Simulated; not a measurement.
# Cs2Sm2Cd2Se6, r2SCAN: a self-consistent calculation at fixed positions

Program: an electronic-structure code (development build), plane waves with its own PAW datasets. The cell is a known structure type with other elements put in, at an estimated volume. It was generated, and needn't be a real material.

## Input

Lengths are in Å, energies in eV and positions fractional. Keys for the starting density, mixing and convergence are left out.

```yaml
crystal:
  lattice:
    - [4.343926, 0.0, 0.0]
    - [2.171963, -8.030558, 0.0]
    - [0.0, 0.0, -11.271509]
  atoms:
    - { symbol: Cs, position: [0.74314, 0.51372, 0.75] }
    - { symbol: Cs, position: [0.25686, 0.48628, 0.25] }
    - { symbol: Sm, position: [0.0, 0.0, 0.0] }
    - { symbol: Sm, position: [0.0, 0.0, 0.5] }
    - { symbol: Cd, position: [0.45454, 0.09092, 0.75] }
    - { symbol: Cd, position: [0.54546, 0.90908, 0.25] }
    - { symbol: Se, position: [0.37724, 0.24552, 0.95436] }
    - { symbol: Se, position: [0.62276, 0.75448, 0.45436] }
    - { symbol: Se, position: [0.62276, 0.75448, 0.04564] }
    - { symbol: Se, position: [0.37724, 0.24552, 0.54564] }
    - { symbol: Se, position: [0.06078, 0.87844, 0.75] }
    - { symbol: Se, position: [0.93922, 0.12156, 0.25] }
kpoints:
  mp_grid: { grid: [4, 3, 2], shift: [0.0, 0.5, 0.0] }
magnetization:
  spin_polarized: false
scf:
  occupations: { method: gaussian, width: 0.0311 }
  lower_state_search: standard
hamiltonian:
  pseudopotentials: { kind: paw }
  xc: r2scan
basis:
  ecutwfc: 500
```

## Result

- Free energy: -77301.5967 eV per cell, -6441.7997 eV per atom (its zero depends on the PAW datasets)
- Energy extrapolated to zero smearing: -77301.5955 eV per cell
- Valence electrons: 186
- k-points at the start of the run: 14
- Spin: not polarised

Electrons near each atom are the smooth valence density's integral over a sphere (radii in Å: Cs 1.40, Sm 1.40, Cd 1.40, Se 1.40). The spheres may overlap, only waves up to 11 Å⁻¹ are summed, and the values aren't ionic charges.

| Atom | Electrons |
|---|---|
| Cs 1 | 6.69 |
| Cs 2 | 6.69 |
| Sm 3 | 13.57 |
| Sm 4 | 13.57 |
| Cd 5 | 18.75 |
| Cd 6 | 18.75 |
| Se 7 | 15.05 |
| Se 8 | 15.05 |
| Se 9 | 15.05 |
| Se 10 | 15.05 |
| Se 11 | 15.08 |
| Se 12 | 15.08 |

Long-wave Fourier components of the smooth valence density, as its integral over the cell times exp(-iG·r), in electrons:

| h k l | d, Å | Re | Im |
|---|---|---|---|
| 0 1 0 | 8.031 | 68.6 | 0.00 |
| 0 1 1 | 6.540 | 14.7 | 0.00 |
| 0 1 -1 | 6.540 | -14.7 | 0.00 |
| 0 0 2 | 5.636 | -2.28 | 0.00 |
| 0 1 2 | 4.613 | -11.8 | 0.00 |
| 0 1 -2 | 4.613 | -11.8 | 0.00 |
| 1 0 0 | 4.193 | -22.1 | 0.00 |
| 1 1 0 | 4.193 | -22.1 | 0.00 |
| 0 2 0 | 4.015 | -6.08 | 0.00 |
| 1 0 1 | 3.930 | 19.1 | 0.00 |
| 1 0 -1 | 3.930 | -19.1 | 0.00 |
| 1 1 1 | 3.930 | -19.1 | 0.00 |
| 1 1 -1 | 3.930 | 19.1 | 0.00 |
| 0 2 1 | 3.782 | 5.15 | 0.00 |

This state isn't known to be the ground state.
